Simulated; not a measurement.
# Cd2F2O2H2, a composed functional: a self-consistent calculation at fixed positions

Program: an electronic-structure code (development build), plane waves with its own PAW datasets. The cell is a known structure type with other elements put in, at an estimated volume, with no exact symmetry. It was generated, and needn't be a real material.

## Input

Lengths are in Å, energies in eV and positions fractional. Keys for the starting density, mixing and convergence are left out.

```yaml
crystal:
  lattice:
    - [1.68533439, 2.92874117, 0.07042824]
    - [-1.65650972, 2.91210015, 0.06054263]
    - [0.02774044, 0.21217963, 9.55611636]
  atoms:
    - { symbol: Cd, position: [0.359811, 0.317227, 0.995771] }
    - { symbol: Cd, position: [0.629543, 0.683128, 0.500752] }
    - { symbol: F, position: [0.336944, 0.340151, 0.337504] }
    - { symbol: F, position: [0.635162, 0.696014, 0.838759] }
    - { symbol: O, position: [0.0273, 0.985093, 0.096134] }
    - { symbol: O, position: [0.0145, 0.033768, 0.603784] }
    - { symbol: H, position: [0.991025, 0.057419, 0.995524] }
    - { symbol: H, position: [0.012907, 0.984001, 0.506301] }
kpoints:
  mp_grid: { grid: [6, 6, 2], shift: [0.5, 0.5, 0.0] }
magnetization:
  spin_polarized: false
scf:
  occupations: { method: fermi_dirac, width: 0.0766 }
  lower_state_search: "off"
hamiltonian:
  pseudopotentials: { kind: paw }
  xc: { exchange: rpbe, correlation: lda }
basis:
  ecutwfc: 420
```

## Result

- Free energy: -19457.2458 eV per cell, -2432.1557 eV per atom (its zero depends on the PAW datasets)
- Energy extrapolated to zero smearing: -19457.2458 eV per cell
- Valence electrons: 68
- k-points at the start of the run: 36
- Spin: not polarised

Electrons near each atom are the smooth valence density's integral over a sphere (radii in Å: Cd 1.40, F 0.96, O 0.95, H 0.66). The spheres may overlap, only waves up to 11 Å⁻¹ are summed, and the values aren't ionic charges.

| Atom | Electrons |
|---|---|
| Cd 1 | 18.90 |
| Cd 2 | 18.92 |
| F 3 | 6.65 |
| F 4 | 6.67 |
| O 5 | 5.87 |
| O 6 | 5.91 |
| H 7 | 1.14 |
| H 8 | 1.21 |

Long-wave Fourier components of the smooth valence density, as its integral over the cell times exp(-iG·r), in electrons:

| h k l | d, Å | Re | Im |
|---|---|---|---|
| 0 0 1 | 9.549 | 0.22 | 0.85 |
| 0 0 2 | 4.774 | 32.2 | 1.89 |
| 0 0 3 | 3.183 | 0.63 | 1.36 |
| 1 1 0 | 2.918 | -6.31 | -2.04 |
| 1 0 0 | 2.912 | -14.1 | -2.32 |
| 0 1 0 | 2.888 | -5.73 | -0.11 |
| 1 1 1 | 2.826 | 7.70 | 18.9 |
| 1 0 1 | 2.807 | -6.90 | -15.7 |
| 0 1 1 | 2.778 | -6.35 | -16.6 |
| 1 0 -1 | 2.765 | 7.44 | -14.2 |
| 1 1 -1 | 2.757 | -8.88 | 19.1 |
| 0 1 -1 | 2.751 | 7.65 | -18.3 |
| 1 1 2 | 2.541 | -6.59 | -12.8 |
| 1 0 2 | 2.517 | -9.65 | -13.6 |

This state isn't known to be the ground state.
